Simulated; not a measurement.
# Cu2Al2B4, PBE: a self-consistent calculation at fixed positions

Program: an electronic-structure code (development build), plane waves with its own PAW datasets. The cell is a known structure type with other elements put in, at an estimated volume. It was generated, and needn't be a real material.

## Input

Lengths are in Å, energies in eV and positions fractional. Keys for the starting density, mixing and convergence are left out.

```yaml
crystal:
  lattice:
    - [1.42471, 2.46767, 0.0]
    - [-1.42471, 2.46767, 0.0]
    - [0.0, 0.0, 11.259099]
  atoms:
    - { symbol: Cu, position: [0.33333, 0.33334, 0.25] }
    - { symbol: Cu, position: [0.66666, 0.66667, 0.75] }
    - { symbol: Al, position: [0.0, 0.0, 0.0] }
    - { symbol: Al, position: [0.0, 0.0, 0.5] }
    - { symbol: B, position: [0.33333, 0.33334, 0.0859] }
    - { symbol: B, position: [0.66666, 0.66667, 0.5859] }
    - { symbol: B, position: [0.33333, 0.33334, 0.4141] }
    - { symbol: B, position: [0.66667, 0.66667, 0.9141] }
kpoints:
  mp_grid: { grid: [7, 7, 2], shift: [0.0, 0.0, 0.5] }
magnetization:
  spin_polarized: false
scf:
  occupations: { method: fermi_dirac }
  lower_state_search: "off"
hamiltonian:
  pseudopotentials: { kind: paw }
  xc: pbe
basis:
  ecutwfc: 420
```

## Result

- Free energy: -14932.9010 eV per cell, -1866.6126 eV per atom (its zero depends on the PAW datasets)
- Energy extrapolated to zero smearing: -14932.8357 eV per cell
- Valence electrons: 56
- k-points at the start of the run: 8
- Spin: not polarised

Electrons near each atom are the smooth valence density's integral over a sphere (radii in Å: Cu 1.40, Al 1.40, B 1.15). The spheres may overlap, only waves up to 11 Å⁻¹ are summed, and the values aren't ionic charges.

| Atom | Electrons |
|---|---|
| Cu 1 | 18.87 |
| Cu 2 | 18.87 |
| Al 3 | 4.06 |
| Al 4 | 4.06 |
| B 5 | 3.26 |
| B 6 | 3.26 |
| B 7 | 3.26 |
| B 8 | 3.26 |

Long-wave Fourier components of the smooth valence density, as its integral over the cell times exp(-iG·r), in electrons:

| h k l | d, Å | Re | Im |
|---|---|---|---|
| 0 0 2 | 5.630 | -26.3 | 0.00 |
| 0 0 4 | 2.815 | 26.2 | 0.00 |
| 0 1 0 | 2.468 | -14.8 | 0.00 |
| 1 0 0 | 2.468 | -14.8 | 0.00 |
| 1 1 0 | 2.468 | -14.8 | 0.00 |
| 0 1 1 | 2.410 | -24.0 | 0.00 |
| 0 1 -1 | 2.410 | 24.0 | 0.00 |
| 1 0 1 | 2.410 | -24.0 | 0.00 |
| 1 0 -1 | 2.410 | 24.0 | 0.00 |
| 1 1 1 | 2.410 | 24.0 | 0.00 |
| 1 1 -1 | 2.410 | -24.0 | 0.00 |
| 0 1 2 | 2.260 | 11.7 | 0.00 |
| 0 1 -2 | 2.260 | 11.7 | 0.00 |
| 1 0 2 | 2.260 | 11.7 | 0.00 |

This state isn't known to be the ground state.
